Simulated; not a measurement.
# RhMn3NO3ZrCa, PBE +U: a self-consistent calculation at fixed positions

Program: an electronic-structure code (development build), plane waves with its own PAW datasets. The cell is a stack of two films. It was generated, and needn't be a real material.

## Input

Lengths are in Å, energies in eV and positions fractional. Keys for the starting density, mixing and convergence are left out.

```yaml
crystal:
  lattice:
    - [3.86739, 0.043754, 0.037047]
    - [0.043754, 4.00984, -0.023762]
    - [0.080145, -0.051404, 9.007829]
  atoms:
    - { symbol: Rh, position: [0.315846, 0.962225, 0.123814], spin: 1.0 }
    - { symbol: Mn, position: [0.339812, 0.486876, 0.332208], spin: 4.5 }
    - { symbol: Mn, position: [0.815557, 0.997276, 0.33352], spin: 4.5 }
    - { symbol: Mn, position: [0.895394, 0.49331, 0.110232], spin: 4.5 }
    - { symbol: "N", position: [0.83659, 0.459348, 0.32886] }
    - { symbol: O, position: [0.94395, 0.064245, 0.594852] }
    - { symbol: O, position: [0.447146, 0.535832, 0.580495] }
    - { symbol: O, position: [0.500575, 0.067604, 0.825015] }
    - { symbol: Zr, position: [0.450418, 0.078184, 0.589872] }
    - { symbol: Ca, position: [0.979159, 0.593001, 0.816221] }
kpoints:
  mp_grid: { grid: [5, 5, 2], shift: [0.5, 0.5, 0.5] }
magnetization:
  spin_polarized: true
scf:
  occupations: { method: gaussian, width: 0.0759 }
hamiltonian:
  pseudopotentials: { kind: paw }
  xc: pbe
  hubbard:
    projectors: all-electron-ortho-atomic
    sites: [{ species: Mn, l: d, u_eff: 1.45 }]
basis:
  ecutwfc: 420
```

## Result

- Free energy: -26187.5975 eV per cell, -2618.7597 eV per atom (its zero depends on the PAW datasets)
- Energy extrapolated to zero smearing: -26187.5948 eV per cell
- Valence electrons: 107
- k-points at the start of the run: 25
- Spin: collinear
- Total spin moment of the cell: about 4.9 μB

Electrons near each atom are the smooth valence density's integral over a sphere (radii in Å: Rh 1.40, Mn 1.40, N 1.02, O 0.95, Zr 1.40, Ca 1.40). The spheres may overlap, only waves up to 11 Å⁻¹ are summed, and the values aren't ionic charges. The spin moments are the program's own, from other spheres that don't overlap.

| Atom | Electrons | Spin moment, μB |
|---|---|---|
| Rh 1 | 16.17 | 0.25 |
| Mn 2 | 14.85 | -3.05 |
| Mn 3 | 14.77 | 3.05 |
| Mn 4 | 14.43 | 3.46 |
| N 5 | 5.10 | 0.00 |
| O 6 | 5.85 | 0.03 |
| O 7 | 5.83 | -0.02 |
| O 8 | 5.55 | 0.04 |
| Zr 9 | 11.14 | 0.01 |
| Ca 10 | 8.37 | 0.05 |

Long-wave Fourier components of the smooth valence density, as its integral over the cell times exp(-iG·r), in electrons:

| h k l | d, Å | Re | Im |
|---|---|---|---|
| 0 0 1 | 9.006 | -6.81 | -23.9 |
| 0 0 2 | 4.503 | -12.2 | -8.36 |
| 0 1 0 | 4.009 | 2.41 | -2.14 |
| 1 0 0 | 3.866 | -0.98 | -1.59 |
| 0 1 -1 | 3.679 | -4.77 | 1.68 |
| 0 1 1 | 3.646 | -2.34 | 11.6 |
| 1 0 1 | 3.577 | 9.71 | -7.16 |
| 1 0 -1 | 3.529 | 9.04 | 2.05 |
| 0 1 -2 | 3.012 | 2.83 | 6.35 |
| 0 0 3 | 3.002 | 3.32 | -3.77 |
| 0 1 2 | 2.977 | 1.57 | -9.26 |
| 1 0 2 | 2.961 | -11.5 | -0.59 |
| 1 0 -2 | 2.907 | 5.81 | -3.66 |
| 1 1 0 | 2.814 | -7.30 | 3.95 |

This state isn't known to be the ground state.
